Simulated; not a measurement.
# Fe12P6, PBE +U: a self-consistent calculation at fixed positions

Program: an electronic-structure code (development build), plane waves with its own PAW datasets. The cell is a slab in vacuum. It was generated, and needn't be a real material.

## Input

Lengths are in Å, energies in eV and positions fractional. Keys for the starting density, mixing and convergence are left out.

```yaml
crystal:
  lattice:
    - [5.9371, 0.0, 0.0]
    - [-2.978925, -5.263795, 0.0]
    - [0.0, 0.0, 22.43163066]
  atoms:
    - { symbol: Fe, position: [0.28061, 0.254286, 0.46169817], spin: 4.0 }
    - { symbol: Fe, position: [0.242081, 0.251428, 0.62107079], spin: 4.0 }
    - { symbol: Fe, position: [0.74268, 0.006667, 0.45836753], spin: 4.0 }
    - { symbol: Fe, position: [0.757913, 0.007052, 0.61739863], spin: -4.0 }
    - { symbol: Fe, position: [0.015925, 0.739356, 0.46271924], spin: -4.0 }
    - { symbol: Fe, position: [0.992126, 0.723274, 0.61902599], spin: -4.0 }
    - { symbol: Fe, position: [0.566215, 0.573464, 0.37892921], spin: -4.0 }
    - { symbol: Fe, position: [0.594873, 0.600722, 0.5370513], spin: 4.0 }
    - { symbol: Fe, position: [0.407993, 0.984197, 0.38469471], spin: 4.0 }
    - { symbol: Fe, position: [0.412148, 0.001885, 0.54104736], spin: 4.0 }
    - { symbol: Fe, position: [0.998381, 0.395199, 0.38198361], spin: -4.0 }
    - { symbol: Fe, position: [0.015486, 0.419543, 0.5393591], spin: -4.0 }
    - { symbol: P, position: [0.315027, 0.666538, 0.45986252] }
    - { symbol: P, position: [0.327333, 0.672962, 0.61938783] }
    - { symbol: P, position: [0.657342, 0.328171, 0.45776654] }
    - { symbol: P, position: [0.662863, 0.317613, 0.61953168] }
    - { symbol: P, position: [0.995021, 0.996369, 0.38440789] }
    - { symbol: P, position: [0.987148, 0.007334, 0.54215051] }
kpoints:
  mp_grid: { grid: [4, 4, 1], shift: [0.0, 0.5, 0.0] }
magnetization:
  spin_polarized: true
scf:
  occupations: { method: fermi_dirac }
hamiltonian:
  pseudopotentials: { kind: paw }
  xc: pbe
  hubbard:
    sites: [{ species: Fe, l: d, u_eff: 1.25 }]
    projectors: all-electron-ortho-atomic
efield:
  axis: 3
  dipole_correction: true
  amplitude: -0.013
basis:
  ecutwfc: 420
```

## Result

- Free energy: -58286.7069 eV per cell, -3238.1504 eV per atom (its zero depends on the PAW datasets)
- Energy extrapolated to zero smearing: -58286.4729 eV per cell
- Valence electrons: 222
- k-points at the start of the run: 8
- Spin: collinear

Electrons near each atom are the smooth valence density's integral over a sphere (radii in Å: Fe 1.40, P 1.39). The spheres may overlap, only waves up to 11 Å⁻¹ are summed, and the values aren't ionic charges. The spin moments are the program's own, from other spheres that don't overlap.

| Atom | Electrons | Spin moment, μB |
|---|---|---|
| Fe 1 | 16.28 | 1.50 |
| Fe 2 | 15.68 | 2.50 |
| Fe 3 | 16.20 | 1.78 |
| Fe 4 | 15.98 | -2.08 |
| Fe 5 | 16.29 | -1.71 |
| Fe 6 | 15.82 | -2.34 |
| Fe 7 | 15.17 | -2.93 |
| Fe 8 | 15.54 | 2.70 |
| Fe 9 | 15.38 | 2.80 |
| Fe 10 | 15.62 | 2.61 |
| Fe 11 | 15.31 | -2.79 |
| Fe 12 | 15.69 | -2.54 |
| P 13 | 5.32 | -0.01 |
| P 14 | 4.86 | 0.01 |
| P 15 | 5.28 | -0.01 |
| P 16 | 4.83 | 0.01 |
| P 17 | 4.77 | 0.01 |
| P 18 | 5.23 | -0.01 |

Long-wave Fourier components of the smooth valence density, as its integral over the cell times exp(-iG·r), in electrons:

| h k l | d, Å | Re | Im |
|---|---|---|---|
| 0 0 1 | 22.432 | -188 | 2.48 |
| 0 0 2 | 11.216 | 103 | -2.53 |
| 0 0 3 | 7.477 | -12.5 | -0.31 |
| 0 0 4 | 5.608 | -42.4 | 4.21 |
| 0 1 0 | 5.264 | 5.66 | -1.32 |
| 1 -1 0 | 5.176 | 2.97 | 2.59 |
| 1 0 0 | 5.167 | 6.20 | -3.19 |
| 0 1 1 | 5.125 | -5.43 | 7.26 |
| 0 1 -1 | 5.125 | -4.95 | -5.80 |
| 1 -1 1 | 5.043 | -1.15 | 4.76 |
| 1 -1 -1 | 5.043 | -2.83 | -7.95 |
| 1 0 1 | 5.035 | -5.78 | 12.6 |
| 1 0 -1 | 5.035 | -3.98 | -7.02 |
| 0 1 2 | 4.765 | 4.56 | -6.90 |

This state isn't known to be the ground state.
